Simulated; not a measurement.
# CMg2, PBE: a self-consistent calculation at fixed positions

Program: an electronic-structure code (development build), plane waves with its own PAW datasets. The cell is a known structure type with other elements put in, then strained and with its atoms displaced. It was generated, and needn't be a real material.

## Input

Lengths are in Å, energies in eV and positions fractional. Keys for the starting density, mixing and convergence are left out.

```yaml
crystal:
  lattice:
    - [0.129891, 2.988589, 2.985162]
    - [3.03129, -0.004083, 3.119136]
    - [2.97666, 3.067934, 0.050547]
  atoms:
    - { symbol: C, position: [0.027817, 0.956846, 0.98382] }
    - { symbol: Mg, position: [0.243987, 0.24848, 0.246264] }
    - { symbol: Mg, position: [0.708499, 0.810498, 0.770651] }
kpoints:
  mp_grid: { grid: [5, 5, 5], shift: [0.0, 0.5, 0.5] }
magnetization:
  spin_polarized: false
scf:
  occupations: { method: cold, width: 0.1618 }
  lower_state_search: "off"
hamiltonian:
  pseudopotentials: { kind: paw }
  xc: pbe
basis:
  ecutwfc: 420
```

## Result

- Free energy: -4096.8354 eV per cell, -1365.6118 eV per atom (its zero depends on the PAW datasets)
- Energy extrapolated to zero smearing: -4096.8354 eV per cell
- Valence electrons: 24
- k-points at the start of the run: 63
- Spin: not polarised

Electrons near each atom are the smooth valence density's integral over a sphere (radii in Å: C 1.06, Mg 1.40). The spheres may overlap, only waves up to 11 Å⁻¹ are summed, and the values aren't ionic charges.

| Atom | Electrons |
|---|---|
| C 1 | 3.40 |
| Mg 2 | 8.89 |
| Mg 3 | 8.95 |

Long-wave Fourier components of the smooth valence density, as its integral over the cell times exp(-iG·r), in electrons:

| h k l | d, Å | Re | Im |
|---|---|---|---|
| 0 1 0 | 3.534 | 5.67 | 0.24 |
| 1 1 1 | 3.530 | 0.45 | 0.81 |
| 0 0 1 | 3.448 | 3.95 | 0.23 |
| 1 0 0 | 3.329 | 1.03 | -0.74 |
| 1 0 1 | 3.029 | -11.7 | -1.55 |
| 1 1 0 | 3.022 | -11.7 | 0.74 |
| 0 1 1 | 2.934 | -11.0 | 4.05 |
| 1 2 1 | 2.174 | 12.1 | -2.50 |
| 0 1 -1 | 2.171 | 13.2 | -1.38 |
| 1 1 2 | 2.136 | 12.7 | -1.29 |
| 2 1 1 | 2.109 | 13.0 | 0.73 |
| 1 -1 0 | 2.080 | 11.7 | 3.21 |
| 1 0 -1 | 2.042 | 12.3 | 2.01 |
| 1 2 0 | 1.860 | -2.23 | 0.96 |

This state isn't known to be the ground state.
